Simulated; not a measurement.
# Li2V2, r2SCAN: a self-consistent calculation at fixed positions

Program: an electronic-structure code (development build), plane waves with its own PAW datasets. The cell is a known structure type with other elements put in, at an estimated volume. It was generated, and needn't be a real material.

## Input

Lengths are in Å, energies in eV and positions fractional. Keys for the starting density, mixing and convergence are left out.

```yaml
crystal:
  lattice:
    - [0.0, 2.95516836, 2.95516836]
    - [2.95516836, 0.0, 2.95516836]
    - [2.95516836, 2.95516836, 0.0]
  atoms:
    - { symbol: Li, position: [0.5, 0.5, 0.5] }
    - { symbol: Li, position: [0.75, 0.75, 0.75] }
    - { symbol: V, position: [0.0, 0.0, 0.0] }
    - { symbol: V, position: [0.25, 0.25, 0.25] }
kpoints:
  mp_grid: { grid: [5, 5, 5], shift: [0.0, 0.0, 0.0] }
magnetization:
  spin_polarized: false
scf:
  occupations: { method: fermi_dirac }
  lower_state_search: "off"
hamiltonian:
  pseudopotentials: { kind: paw }
  xc: r2scan
basis:
  ecutwfc: 500
```

## Result

- Free energy: -6240.9870 eV per cell, -1560.2468 eV per atom (its zero depends on the PAW datasets)
- Energy extrapolated to zero smearing: -6240.8728 eV per cell
- Valence electrons: 32
- k-points at the start of the run: 10
- Spin: not polarised

Electrons near each atom are the smooth valence density's integral over a sphere (radii in Å: Li 1.40, V 1.40). The spheres may overlap, only waves up to 11 Å⁻¹ are summed, and the values aren't ionic charges.

| Atom | Electrons |
|---|---|
| Li 1 | 3.26 |
| Li 2 | 3.26 |
| V 3 | 12.25 |
| V 4 | 12.25 |

Long-wave Fourier components of the smooth valence density, as its integral over the cell times exp(-iG·r), in electrons:

| h k l | d, Å | Re | Im |
|---|---|---|---|
| 0 1 0 | 3.412 | 7.02 | -7.02 |
| 1 0 0 | 3.412 | 7.02 | -7.02 |
| 0 0 1 | 3.412 | 7.02 | -7.02 |
| 1 1 1 | 3.412 | 7.02 | 7.02 |
| 1 -1 0 | 2.090 | 15.0 | 0.00 |
| 0 1 -1 | 2.090 | 15.0 | 0.00 |
| 1 0 -1 | 2.090 | 15.0 | 0.00 |
| 1 2 1 | 2.090 | 15.0 | 0.00 |
| 2 1 1 | 2.090 | 15.0 | 0.00 |
| 1 1 2 | 2.090 | 15.0 | 0.00 |
| 1 -1 1 | 1.782 | 3.52 | -3.52 |
| 1 -1 -1 | 1.782 | 3.52 | 3.52 |
| 0 2 1 | 1.782 | 3.52 | 3.52 |
| 1 1 -1 | 1.782 | 3.52 | -3.52 |

This state isn't known to be the ground state.
